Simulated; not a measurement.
# O3TiLa, r2SCAN0: a self-consistent calculation at fixed positions

Program: an electronic-structure code (development build), plane waves with its own PAW datasets. The cell matches entry 4124868 of the Crystallography Open Database, at 1.001 times its volume per atom.

## Input

Lengths are in Å, energies in eV and positions fractional. Keys for the starting density, mixing and convergence are left out.

```yaml
crystal:
  lattice:
    - [3.921022, 0.0, 0.0]
    - [0.0, 3.921022, 0.0]
    - [0.0, 0.0, 3.921022]
  atoms:
    - { symbol: O, position: [0.5, 0.5, 0.0] }
    - { symbol: O, position: [0.0, 0.5, 0.5] }
    - { symbol: O, position: [0.5, 0.0, 0.5] }
    - { symbol: Ti, position: [0.5, 0.5, 0.5], spin: 1.0 }
    - { symbol: La, position: [0.0, 0.0, 0.0] }
kpoints:
  mp_grid: { grid: [5, 5, 5], shift: [0, 0, 0] }
magnetization:
  spin_polarized: true
scf:
  occupations: { method: fermi_dirac, width: 0.0172 }
hamiltonian:
  pseudopotentials: { kind: paw }
  xc: r2scan0
basis:
  ecutwfc: 500
```

## Result

- Free energy: -10481.6751 eV per cell, -2096.3350 eV per atom (its zero depends on the PAW datasets)
- Energy extrapolated to zero smearing: -10481.6751 eV per cell
- Valence electrons: 41
- k-points at the start of the run: 10
- Spin: collinear
- Total spin moment of the cell: about 1.0 μB

Electrons near each atom are the smooth valence density's integral over a sphere (radii in Å: O 0.95, Ti 1.40, La 1.40). The spheres may overlap, only waves up to 11 Å⁻¹ are summed, and the values aren't ionic charges. The spin moments are the program's own, from other spheres that don't overlap.

| Atom | Electrons | Spin moment, μB |
|---|---|---|
| O 1 | 5.83 | 0.01 |
| O 2 | 5.83 | 0.01 |
| O 3 | 5.83 | 0.01 |
| Ti 4 | 12.17 | 0.66 |
| La 5 | 8.00 | 0.03 |

Long-wave Fourier components of the smooth valence density, as its integral over the cell times exp(-iG·r), in electrons:

| h k l | d, Å | Re | Im |
|---|---|---|---|
| 0 0 1 | 3.921 | -8.15 | 0.00 |
| 0 1 0 | 3.921 | -8.15 | 0.00 |
| 1 0 0 | 3.921 | -8.15 | 0.00 |
| 0 1 1 | 2.773 | 5.97 | 0.00 |
| 0 1 -1 | 2.773 | 5.82 | 0.00 |
| 1 0 1 | 2.773 | 5.97 | 0.00 |
| 1 0 -1 | 2.773 | 5.81 | 0.00 |
| 1 1 0 | 2.773 | 5.82 | 0.00 |
| 1 -1 0 | 2.773 | 5.97 | 0.00 |
| 1 1 1 | 2.264 | 7.30 | 0.00 |
| 1 1 -1 | 2.264 | 7.46 | 0.00 |
| 1 -1 1 | 2.264 | 7.30 | 0.00 |
| 1 -1 -1 | 2.264 | 7.30 | 0.00 |
| 0 0 2 | 1.960 | 14.9 | 0.00 |

This state isn't known to be the ground state. A hybrid can settle in a wrong state on a partly filled d or f shell, so these values are doubtful.
